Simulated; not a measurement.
# Ba2YCu3O7, PBE: a self-consistent calculation at fixed positions

Program: an electronic-structure code (development build), plane waves with its own PAW datasets. The cell is a slab in vacuum. It was generated, and needn't be a real material.

## Input

Lengths are in Å, energies in eV and positions fractional. Keys for the starting density, mixing and convergence are left out.

```yaml
crystal:
  lattice:
    - [12.020637, 0.0, 0.0]
    - [-1.180048, 5.216569, 0.0]
    - [0.0, 0.0, 12.46441]
  atoms:
    - { symbol: Ba, position: [0.191425, 0.386408, 0.061318] }
    - { symbol: Ba, position: [0.853483, 0.226124, 0.140322] }
    - { symbol: "Y", position: [0.539641, 0.079901, 0.194337] }
    - { symbol: Cu, position: [0.017789, 0.782121, 0.08818] }
    - { symbol: Cu, position: [0.352727, 0.981608, 0.025043] }
    - { symbol: Cu, position: [0.689086, 0.652146, 0.181619] }
    - { symbol: O, position: [0.167479, 0.871742, 0.060965] }
    - { symbol: O, position: [0.885516, 0.736271, 0.132486] }
    - { symbol: O, position: [0.395839, 0.720691, 0.113722] }
    - { symbol: O, position: [0.63507, 0.866674, 0.065522] }
    - { symbol: O, position: [0.396797, 0.230944, 0.101453] }
    - { symbol: O, position: [0.655769, 0.341858, 0.070304] }
    - { symbol: O, position: [0.045648, 0.052207, 0.194462] }
kpoints:
  mp_grid: { grid: [2, 4, 1], shift: [0.5, 0.5, 0.0] }
magnetization:
  spin_polarized: false
scf:
  occupations: { method: fermi_dirac }
  lower_state_search: "off"
hamiltonian:
  pseudopotentials: { kind: paw }
  xc: pbe
basis:
  ecutwfc: 420
```

## Result

- Free energy: -39587.1830 eV per cell, -3045.1679 eV per atom (its zero depends on the PAW datasets)
- Energy extrapolated to zero smearing: -39586.9990 eV per cell
- Valence electrons: 130
- k-points at the start of the run: 4
- Spin: not polarised

Electrons near each atom are the smooth valence density's integral over a sphere (radii in Å: Ba 1.40, Y 1.40, Cu 1.40, O 0.95). The spheres may overlap, only waves up to 11 Å⁻¹ are summed, and the values aren't ionic charges.

| Atom | Electrons |
|---|---|
| Ba 1 | 7.36 |
| Ba 2 | 7.37 |
| Y 3 | 8.80 |
| Cu 4 | 19.86 |
| Cu 5 | 19.35 |
| Cu 6 | 18.28 |
| O 7 | 5.59 |
| O 8 | 5.66 |
| O 9 | 5.45 |
| O 10 | 5.38 |
| O 11 | 5.67 |
| O 12 | 5.41 |
| O 13 | 5.44 |

Long-wave Fourier components of the smooth valence density, as its integral over the cell times exp(-iG·r), in electrons:

| h k l | d, Å | Re | Im |
|---|---|---|---|
| 0 0 1 | 12.464 | 91.8 | -74.6 |
| 1 0 0 | 11.724 | -4.39 | 0.91 |
| 1 0 1 | 8.540 | 13.1 | -9.88 |
| 1 0 -1 | 8.540 | -17.0 | -11.9 |
| 0 0 2 | 6.232 | 19.6 | -86.2 |
| 2 0 0 | 5.862 | 2.56 | -3.78 |
| 1 0 2 | 5.503 | 7.51 | -33.3 |
| 1 0 -2 | 5.503 | -7.71 | -26.3 |
| 2 0 1 | 5.305 | -8.50 | -1.33 |
| 2 0 -1 | 5.305 | 9.16 | 8.08 |
| 0 1 0 | 5.217 | 22.5 | 25.6 |
| 1 -1 0 | 5.212 | 2.73 | -33.7 |
| 0 1 1 | 4.812 | 35.0 | 12.1 |
| 0 1 -1 | 4.812 | 3.62 | 25.5 |

This state isn't known to be the ground state.
